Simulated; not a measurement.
# Mn2O4, PBE +U: a self-consistent calculation at fixed positions

Program: an electronic-structure code (development build), plane waves with its own PAW datasets. The cell is a known structure type with other elements put in, at an estimated volume. It was generated, and needn't be a real material.

## Input

Lengths are in Å, energies in eV and positions fractional. Keys for the starting density, mixing and convergence are left out.

```yaml
crystal:
  lattice:
    - [4.39882377, 0.0, 0.0]
    - [0.0, 4.39882377, 0.0]
    - [0.0, 0.0, 2.89157418]
  atoms:
    - { symbol: Mn, position: [0.0, 0.0, 0.0], spin: 3.0 }
    - { symbol: Mn, position: [0.5, 0.5, 0.5], spin: 3.0 }
    - { symbol: O, position: [0.304, 0.304, 0.0] }
    - { symbol: O, position: [0.696, 0.696, 0.0] }
    - { symbol: O, position: [0.804, 0.196, 0.5] }
    - { symbol: O, position: [0.196, 0.804, 0.5] }
kpoints:
  mp_grid: { grid: [4, 4, 6], shift: [0.0, 0.0, 0.0] }
magnetization:
  spin_polarized: true
scf:
  occupations: { method: fermi_dirac, width: 0.0427 }
  lower_state_search: full
hamiltonian:
  pseudopotentials: { kind: paw }
  xc: pbe
  hubbard:
    projectors: all-electron-ortho-atomic
    sites: [{ species: Mn, l: d, u_eff: 2.07 }]
basis:
  ecutwfc: 420
```

## Result

- Free energy: -10064.6779 eV per cell, -1677.4463 eV per atom (its zero depends on the PAW datasets)
- Energy extrapolated to zero smearing: -10064.6777 eV per cell
- Valence electrons: 54
- k-points at the start of the run: 52 (the crystal's symmetry wasn't imposed)
- Spin: collinear
- Total spin moment of the cell: about 0.0 μB

Electrons near each atom are the smooth valence density's integral over a sphere (radii in Å: Mn 1.40, O 0.95). The spheres may overlap, only waves up to 11 Å⁻¹ are summed, and the values aren't ionic charges. The spin moments are the program's own, from other spheres that don't overlap.

| Atom | Electrons | Spin moment, μB |
|---|---|---|
| Mn 1 | 15.85 | -2.43 |
| Mn 2 | 15.85 | 2.43 |
| O 3 | 5.74 | 0.03 |
| O 4 | 5.74 | 0.03 |
| O 5 | 5.74 | -0.03 |
| O 6 | 5.74 | -0.03 |

Long-wave Fourier components of the smooth valence density, as its integral over the cell times exp(-iG·r), in electrons:

| h k l | d, Å | Re | Im |
|---|---|---|---|
| 1 1 0 | 3.110 | 22.6 | 0.00 |
| 1 -1 0 | 3.110 | 22.6 | 0.00 |
| 0 1 1 | 2.416 | 12.6 | 0.00 |
| 0 1 -1 | 2.416 | 12.6 | 0.00 |
| 1 0 1 | 2.416 | 12.6 | 0.00 |
| 1 0 -1 | 2.416 | 12.6 | 0.00 |
| 0 2 0 | 2.199 | 5.76 | 0.00 |
| 2 0 0 | 2.199 | 5.76 | 0.00 |
| 1 1 1 | 2.118 | -11.6 | 0.00 |
| 1 1 -1 | 2.118 | -11.6 | 0.00 |
| 1 -1 1 | 2.118 | 11.6 | 0.00 |
| 1 -1 -1 | 2.118 | 11.6 | 0.00 |
| 1 2 0 | 1.967 | 7.02 | 0.00 |
| 1 -2 0 | 1.967 | -7.02 | 0.00 |

This state isn't known to be the ground state.
